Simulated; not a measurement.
# SmFe5, r2SCAN: a self-consistent calculation at fixed positions

Program: an electronic-structure code (development build), plane waves with its own PAW datasets. The cell is strained, with displaced atoms. It was generated, and needn't be a real material.

## Input

Lengths are in Å, energies in eV and positions fractional. Keys for the starting density, mixing and convergence are left out.

```yaml
crystal:
  lattice:
    - [4.773656, 0.122339, -0.028038]
    - [-2.280879, 4.365112, -0.046235]
    - [-0.023459, -0.058213, 4.108376]
  atoms:
    - { symbol: Sm, position: [0.014257, 0.999683, 0.013667], spin: 5.0 }
    - { symbol: Fe, position: [0.334447, 0.667096, 0.983378], spin: -4.0 }
    - { symbol: Fe, position: [0.665086, 0.345348, 0.993332], spin: 4.0 }
    - { symbol: Fe, position: [0.482296, 0.97722, 0.483701], spin: -4.0 }
    - { symbol: Fe, position: [0.511359, 0.508231, 0.472905], spin: 4.0 }
    - { symbol: Fe, position: [0.013723, 0.532185, 0.458149], spin: -4.0 }
kpoints:
  mp_grid: { grid: [4, 4, 5], shift: [0.0, 0.5, 0.0] }
magnetization:
  spin_polarized: true
scf:
  occupations: { method: gaussian, width: 0.0332 }
hamiltonian:
  pseudopotentials: { kind: paw }
  xc: r2scan
basis:
  ecutwfc: 500
```

## Result

- Free energy: -30686.4084 eV per cell, -5114.4014 eV per atom (its zero depends on the PAW datasets)
- Energy extrapolated to zero smearing: -30686.4073 eV per cell
- Valence electrons: 96
- k-points at the start of the run: 40
- Spin: collinear
- Total spin moment of the cell: about -6.7 μB

Electrons near each atom are the smooth valence density's integral over a sphere (radii in Å: Sm 1.40, Fe 1.40). The spheres may overlap, only waves up to 11 Å⁻¹ are summed, and the values aren't ionic charges. The spin moments are the program's own, from other spheres that don't overlap.

| Atom | Electrons | Spin moment, μB |
|---|---|---|
| Sm 1 | 13.89 | 5.48 |
| Fe 2 | 15.94 | -2.70 |
| Fe 3 | 15.83 | -2.73 |
| Fe 4 | 15.86 | -2.74 |
| Fe 5 | 16.05 | -2.54 |
| Fe 6 | 15.96 | -2.69 |

Long-wave Fourier components of the smooth valence density, as its integral over the cell times exp(-iG·r), in electrons:

| h k l | d, Å | Re | Im |
|---|---|---|---|
| 0 1 0 | 4.421 | -16.2 | 5.98 |
| 1 0 0 | 4.287 | -15.6 | -2.75 |
| 1 -1 0 | 4.114 | -14.2 | -2.91 |
| 0 0 1 | 4.107 | -1.44 | -6.08 |
| 0 1 -1 | 3.051 | 7.30 | -6.17 |
| 1 0 -1 | 3.000 | 8.32 | 2.12 |
| 0 1 1 | 2.969 | 7.56 | -1.89 |
| 1 0 1 | 2.932 | 8.74 | -0.74 |
| 1 -1 1 | 2.912 | 7.93 | 0.57 |
| 1 -1 -1 | 2.901 | 9.91 | -0.76 |
| 1 1 0 | 2.564 | 18.3 | -2.37 |
| 1 -2 0 | 2.454 | 16.4 | 5.52 |
| 2 -1 0 | 2.385 | 16.3 | 1.02 |
| 0 2 0 | 2.210 | 24.3 | -1.31 |

This state isn't known to be the ground state. An open f shell has many self-consistent states, and a run often ends in a higher one.
